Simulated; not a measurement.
# Cr2O4H4B4Ag2, a composed functional: a self-consistent calculation at fixed positions

Program: an electronic-structure code (development build), plane waves with its own PAW datasets. The cell is a stack of two films. It was generated, and needn't be a real material.

## Input

Lengths are in Å, energies in eV and positions fractional. Keys for the starting density, mixing and convergence are left out.

```yaml
crystal:
  lattice:
    - [3.029274, -0.033232, -0.035294]
    - [-0.812789, 4.691002, 0.021136]
    - [-0.109771, 0.025171, 9.511219]
  atoms:
    - { symbol: Cr, position: [0.035743, 0.731534, 0.428632] }
    - { symbol: Cr, position: [0.547814, 0.237825, 0.179914] }
    - { symbol: O, position: [0.039655, 0.08295, 0.053551] }
    - { symbol: O, position: [0.037427, 0.379022, 0.303025] }
    - { symbol: O, position: [0.547733, 0.584441, 0.054644] }
    - { symbol: O, position: [0.535332, 0.884404, 0.298299] }
    - { symbol: H, position: [0.04539, 0.259291, 0.450343] }
    - { symbol: H, position: [0.045847, 0.216193, 0.408143] }
    - { symbol: H, position: [0.538532, 0.755506, 0.158955] }
    - { symbol: H, position: [0.533477, 0.711226, 0.201168] }
    - { symbol: B, position: [0.984227, 0.328657, 0.597058] }
    - { symbol: B, position: [0.276465, 0.929088, 0.802221] }
    - { symbol: B, position: [0.417602, 0.195526, 0.666198] }
    - { symbol: B, position: [0.720423, 0.810872, 0.867846] }
    - { symbol: Ag, position: [0.700218, 0.766045, 0.629375] }
    - { symbol: Ag, position: [0.002831, 0.37137, 0.83333] }
kpoints:
  mp_grid: { grid: [6, 4, 2], shift: [0.5, 0.0, 0.5] }
magnetization:
  spin_polarized: false
scf:
  occupations: { method: fermi_dirac, width: 0.013 }
  lower_state_search: "off"
hamiltonian:
  pseudopotentials: { kind: paw }
  xc: { exchange: r2scan, correlation: pbesol }
basis:
  ecutwfc: 500
```

## Result

- Free energy: -24945.4138 eV per cell, -1559.0884 eV per atom (its zero depends on the PAW datasets)
- Energy extrapolated to zero smearing: -24945.4107 eV per cell
- Valence electrons: 106
- k-points at the start of the run: 24
- Spin: not polarised

Electrons near each atom are the smooth valence density's integral over a sphere (radii in Å: Cr 1.40, O 0.95, H 0.66, B 1.15, Ag 1.40). The spheres may overlap, only waves up to 11 Å⁻¹ are summed, and the values aren't ionic charges.

| Atom | Electrons |
|---|---|
| Cr 1 | 13.66 |
| Cr 2 | 13.83 |
| O 3 | 5.57 |
| O 4 | 5.79 |
| O 5 | 5.58 |
| O 6 | 5.75 |
| H 7 | 1.20 |
| H 8 | 1.21 |
| H 9 | 1.16 |
| H 10 | 1.18 |
| B 11 | 3.10 |
| B 12 | 3.27 |
| B 13 | 3.21 |
| B 14 | 2.85 |
| Ag 15 | 18.57 |
| Ag 16 | 18.22 |

Long-wave Fourier components of the smooth valence density, as its integral over the cell times exp(-iG·r), in electrons:

| h k l | d, Å | Re | Im |
|---|---|---|---|
| 0 0 1 | 9.509 | -4.16 | 2.27 |
| 0 0 2 | 4.755 | -11.3 | -2.93 |
| 0 1 0 | 4.682 | -7.20 | 3.08 |
| 0 1 1 | 4.208 | -8.67 | -30.2 |
| 0 1 -1 | 4.192 | 2.32 | -18.5 |
| 0 1 2 | 3.344 | 5.86 | 5.52 |
| 0 1 -2 | 3.328 | -2.73 | 23.6 |
| 0 0 3 | 3.170 | -4.40 | -0.70 |
| 1 0 0 | 2.979 | 8.90 | 11.6 |
| 1 0 -1 | 2.860 | 0.51 | -15.6 |
| 1 0 1 | 2.825 | -10.8 | 7.66 |
| 1 -1 0 | 2.749 | 0.39 | 7.65 |
| 1 -1 -1 | 2.657 | 11.3 | -1.96 |
| 0 1 3 | 2.631 | 9.83 | 20.6 |

This state isn't known to be the ground state.
